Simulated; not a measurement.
# MnF3Co, PBE: a self-consistent calculation at fixed positions

Program: an electronic-structure code (development build), plane waves with its own PAW datasets. The cell is a known structure type with other elements put in, at an estimated volume. It was generated, and needn't be a real material.

## Input

Lengths are in Å, energies in eV and positions fractional. Keys for the starting density, mixing and convergence are left out.

```yaml
crystal:
  lattice:
    - [3.62326778, 0.0, 0.0]
    - [0.0, 3.62326778, 0.0]
    - [0.0, 0.0, 3.62326778]
  atoms:
    - { symbol: Mn, position: [0.0, 0.0, 0.0], spin: -3.0, spin_axis: [0.44721, 0.0, 0.89443] }
    - { symbol: F, position: [0.0, 0.5, 0.5], spin: 0.6, spin_axis: [0.44721, 0.0, 0.89443] }
    - { symbol: F, position: [0.5, 0.0, 0.5], spin: 0.6, spin_axis: [0.44721, 0.0, 0.89443] }
    - { symbol: F, position: [0.5, 0.5, 0.0], spin: 0.6, spin_axis: [0.44721, 0.0, 0.89443] }
    - { symbol: Co, position: [0.5, 0.5, 0.5], spin: 0.0 }
kpoints:
  mp_grid: { grid: [5, 5, 5], shift: [0.0, 0.0, 0.0] }
magnetization:
  noncollinear: true
  spin_orbit: false
scf:
  occupations: { method: cold, width: 0.1648 }
hamiltonian:
  pseudopotentials: { kind: paw }
  xc: pbe
basis:
  ecutwfc: 420
```

## Result

- Free energy: -11445.4523 eV per cell, -2289.0905 eV per atom (its zero depends on the PAW datasets)
- Valence electrons: 53
- Spin: spinor wavefunctions
- Total spin moment of the cell: about (-2.7, 0.0, -5.5) μB

Electrons near each atom are the smooth valence density's integral over a sphere (radii in Å: Mn 1.40, F 0.96, Co 1.39). The spheres may overlap, only waves up to 11 Å⁻¹ are summed, and the values aren't ionic charges. The spin moments are the program's own, under a smooth weight round each atom that overlaps its neighbours', so an atom can show some of a neighbour's spin and they needn't add up to the total.

| Atom | Electrons | Spin moment (x, y, z), μB |
|---|---|---|
| Mn 1 | 13.86 | -1.77, 0.00, -3.54 |
| F 2 | 6.84 | -0.15, 0.00, -0.31 |
| F 3 | 6.84 | -0.15, 0.00, -0.31 |
| F 4 | 6.84 | -0.15, 0.00, -0.31 |
| Co 5 | 18.91 | -0.61, 0.00, -1.23 |

Long-wave Fourier components of the smooth valence density, as its integral over the cell times exp(-iG·r), in electrons:

| h k l | d, Å | Re | Im |
|---|---|---|---|
| 0 0 1 | 3.623 | -8.13 | 0.00 |
| 0 1 0 | 3.623 | -8.13 | 0.00 |
| 1 0 0 | 3.623 | -8.13 | 0.00 |
| 0 1 1 | 2.562 | 16.0 | 0.00 |
| 0 1 -1 | 2.562 | 16.0 | 0.00 |
| 1 0 1 | 2.562 | 16.0 | 0.00 |
| 1 0 -1 | 2.562 | 16.0 | 0.00 |
| 1 1 0 | 2.562 | 16.0 | 0.00 |
| 1 -1 0 | 2.562 | 16.0 | 0.00 |
| 1 1 1 | 2.092 | 10.5 | 0.00 |
| 1 1 -1 | 2.092 | 10.5 | 0.00 |
| 1 -1 1 | 2.092 | 10.5 | 0.00 |
| 1 -1 -1 | 2.092 | 10.5 | 0.00 |
| 0 0 2 | 1.812 | 26.4 | 0.00 |

This state isn't known to be the ground state.
